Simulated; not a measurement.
# H2Y2C, a composed functional: a self-consistent calculation at fixed positions

Program: an electronic-structure code (development build), plane waves with its own PAW datasets. The cell is strained, with displaced atoms. It was generated, and needn't be a real material.

## Input

Lengths are in Å, energies in eV and positions fractional. Keys for the starting density, mixing and convergence are left out.

```yaml
crystal:
  lattice:
    - [1.829375, 3.188797, -0.007071]
    - [-1.87894, 3.217413, -0.019869]
    - [0.020996, -0.025518, 6.201224]
  atoms:
    - { symbol: H, position: [0.38097, 0.330121, 0.629627] }
    - { symbol: H, position: [0.705796, 0.655795, 0.383575] }
    - { symbol: "Y", position: [0.306136, 0.405766, 0.215925] }
    - { symbol: "Y", position: [0.739963, 0.634242, 0.76686] }
    - { symbol: C, position: [0.951315, 0.011963, 0.024931] }
kpoints:
  mp_grid: { grid: [6, 6, 3], shift: [0.0, 0.0, 0.5] }
magnetization:
  spin_polarized: false
scf:
  occupations: { method: cold, width: 0.0451 }
  lower_state_search: "off"
hamiltonian:
  pseudopotentials: { kind: paw }
  xc: { exchange: rpw86, correlation: pbe }
basis:
  ecutwfc: 420
```

## Result

- Free energy: -8063.2777 eV per cell, -1612.6555 eV per atom (its zero depends on the PAW datasets)
- Energy extrapolated to zero smearing: -8063.2777 eV per cell
- Valence electrons: 28
- k-points at the start of the run: 56
- Spin: not polarised

Electrons near each atom are the smooth valence density's integral over a sphere (radii in Å: H 0.66, Y 1.40, C 1.06). The spheres may overlap, only waves up to 11 Å⁻¹ are summed, and the values aren't ionic charges.

| Atom | Electrons |
|---|---|
| H 1 | 0.69 |
| H 2 | 0.69 |
| Y 3 | 8.99 |
| Y 4 | 8.87 |
| C 5 | 3.69 |

Long-wave Fourier components of the smooth valence density, as its integral over the cell times exp(-iG·r), in electrons:

| h k l | d, Å | Re | Im |
|---|---|---|---|
| 0 0 1 | 6.201 | 5.22 | -0.42 |
| 0 1 0 | 3.231 | -6.73 | 0.83 |
| 1 1 0 | 3.203 | -3.44 | 2.33 |
| 1 0 0 | 3.188 | -0.59 | 1.44 |
| 0 0 2 | 3.100 | -7.81 | -1.89 |
| 0 1 -1 | 2.877 | 7.32 | -0.75 |
| 1 1 -1 | 2.855 | -5.20 | 3.63 |
| 0 1 1 | 2.853 | -3.82 | 0.01 |
| 1 0 1 | 2.837 | -6.07 | 0.75 |
| 1 1 1 | 2.836 | 9.51 | -1.30 |
| 1 0 -1 | 2.833 | 10.8 | -0.66 |
| 0 1 -2 | 2.248 | 8.83 | -0.98 |
| 1 1 -2 | 2.237 | 1.46 | 0.39 |
| 0 1 2 | 2.226 | 3.94 | -0.54 |

This state isn't known to be the ground state.
